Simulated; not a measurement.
# Mn4Br4, a composed functional: a self-consistent calculation at fixed positions

Program: an electronic-structure code (development build), plane waves with its own PAW datasets. The cell is a known structure type with other elements put in, at an estimated volume. It was generated, and needn't be a real material.

## Input

Lengths are in Å, energies in eV and positions fractional. Keys for the starting density, mixing and convergence are left out.

```yaml
crystal:
  lattice:
    - [5.32278413, 0.0, 0.0]
    - [0.0, 5.32278413, 0.0]
    - [0.0, 0.0, 5.32278413]
  atoms:
    - { symbol: Mn, position: [0.13683, 0.13683, 0.13683] }
    - { symbol: Mn, position: [0.36317, 0.86317, 0.63683] }
    - { symbol: Mn, position: [0.63683, 0.36317, 0.86317] }
    - { symbol: Mn, position: [0.86317, 0.63683, 0.36317] }
    - { symbol: Br, position: [0.8453, 0.8453, 0.8453] }
    - { symbol: Br, position: [0.6547, 0.1547, 0.3453] }
    - { symbol: Br, position: [0.3453, 0.6547, 0.1547] }
    - { symbol: Br, position: [0.1547, 0.3453, 0.6547] }
kpoints:
  mp_grid: { grid: [4, 4, 4], shift: [0.0, 0.0, 0.0] }
magnetization:
  spin_polarized: false
scf:
  occupations: { method: fermi_dirac }
  lower_state_search: "off"
hamiltonian:
  pseudopotentials: { kind: paw }
  xc: { exchange: pbe, correlation: none }
basis:
  ecutwfc: 420
```

## Result

- Free energy: -26406.0322 eV per cell, -3300.7540 eV per atom (its zero depends on the PAW datasets)
- Energy extrapolated to zero smearing: -26405.6123 eV per cell
- Valence electrons: 88
- k-points at the start of the run: 11
- Spin: not polarised

Electrons near each atom are the smooth valence density's integral over a sphere (radii in Å: Mn 1.40, Br 1.40). The spheres may overlap, only waves up to 11 Å⁻¹ are summed, and the values aren't ionic charges.

| Atom | Electrons |
|---|---|
| Mn 1 | 14.03 |
| Mn 2 | 14.03 |
| Mn 3 | 14.03 |
| Mn 4 | 14.03 |
| Br 5 | 6.13 |
| Br 6 | 6.13 |
| Br 7 | 6.13 |
| Br 8 | 6.13 |

Long-wave Fourier components of the smooth valence density, as its integral over the cell times exp(-iG·r), in electrons:

| h k l | d, Å | Re | Im |
|---|---|---|---|
| 0 1 1 | 3.764 | 0.00 | -15.8 |
| 0 1 -1 | 3.764 | 0.00 | -15.8 |
| 1 0 1 | 3.764 | 0.00 | -15.8 |
| 1 0 -1 | 3.764 | 0.00 | 15.8 |
| 1 1 0 | 3.764 | 0.00 | -15.8 |
| 1 -1 0 | 3.764 | 0.00 | -15.8 |
| 1 1 1 | 3.073 | 13.8 | 11.6 |
| 1 1 -1 | 3.073 | 13.8 | -11.6 |
| 1 -1 1 | 3.073 | 13.8 | -11.6 |
| 1 -1 -1 | 3.073 | 13.8 | 11.6 |
| 0 0 2 | 2.661 | -8.79 | 0.00 |
| 0 2 0 | 2.661 | -8.79 | 0.00 |
| 2 0 0 | 2.661 | -8.79 | 0.00 |
| 0 1 2 | 2.380 | 0.00 | -19.4 |

This state isn't known to be the ground state.
